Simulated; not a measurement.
# NZr, r2SCAN: a self-consistent calculation at fixed positions

Program: an electronic-structure code (development build), plane waves with its own PAW datasets. The cell matches entry 1539488 of the Crystallography Open Database, at 0.994 times its volume per atom.

## Input

Lengths are in Å, energies in eV and positions fractional. Keys for the starting density, mixing and convergence are left out.

```yaml
crystal:
  lattice:
    - [0.0, 2.29568437, 2.29568437]
    - [2.29568437, 0.0, 2.29568437]
    - [2.29568437, 2.29568437, 0.0]
  atoms:
    - { symbol: "N", position: [0.0, 0.0, 0.0] }
    - { symbol: Zr, position: [0.5, 0.5, 0.5] }
kpoints:
  mp_grid: { grid: [7, 7, 7], shift: [0.0, 0.0, 0.0] }
magnetization:
  spin_polarized: false
scf:
  occupations: { method: fermi_dirac }
  lower_state_search: "off"
hamiltonian:
  pseudopotentials: { kind: paw }
  xc: r2scan
basis:
  ecutwfc: 500
```

## Result

- Free energy: -4583.7168 eV per cell, -2291.8584 eV per atom (its zero depends on the PAW datasets)
- Energy extrapolated to zero smearing: -4583.7040 eV per cell
- Valence electrons: 17
- k-points at the start of the run: 20
- Spin: not polarised

Electrons near each atom are the smooth valence density's integral over a sphere (radii in Å: N 1.02, Zr 1.40). The spheres may overlap, only waves up to 11 Å⁻¹ are summed, and the values aren't ionic charges.

| Atom | Electrons |
|---|---|
| N 1 | 5.01 |
| Zr 2 | 10.31 |

Long-wave Fourier components of the smooth valence density, as its integral over the cell times exp(-iG·r), in electrons:

| h k l | d, Å | Re | Im |
|---|---|---|---|
| 0 0 1 | 2.651 | -1.96 | 0.00 |
| 0 1 0 | 2.651 | -1.96 | 0.00 |
| 1 0 0 | 2.651 | -1.96 | 0.00 |
| 1 1 1 | 2.651 | -1.96 | 0.00 |
| 0 1 1 | 2.296 | 6.70 | 0.00 |
| 1 0 1 | 2.296 | 6.70 | 0.00 |
| 1 1 0 | 2.296 | 6.70 | 0.00 |
| 0 1 -1 | 1.623 | 3.13 | 0.00 |
| 1 0 -1 | 1.623 | 3.13 | 0.00 |
| 1 1 2 | 1.623 | 3.13 | 0.00 |
| 1 -1 0 | 1.623 | 3.13 | 0.00 |
| 1 2 1 | 1.623 | 3.13 | 0.00 |
| 2 1 1 | 1.623 | 3.13 | 0.00 |
| 0 1 2 | 1.384 | -0.24 | 0.00 |

This state isn't known to be the ground state.
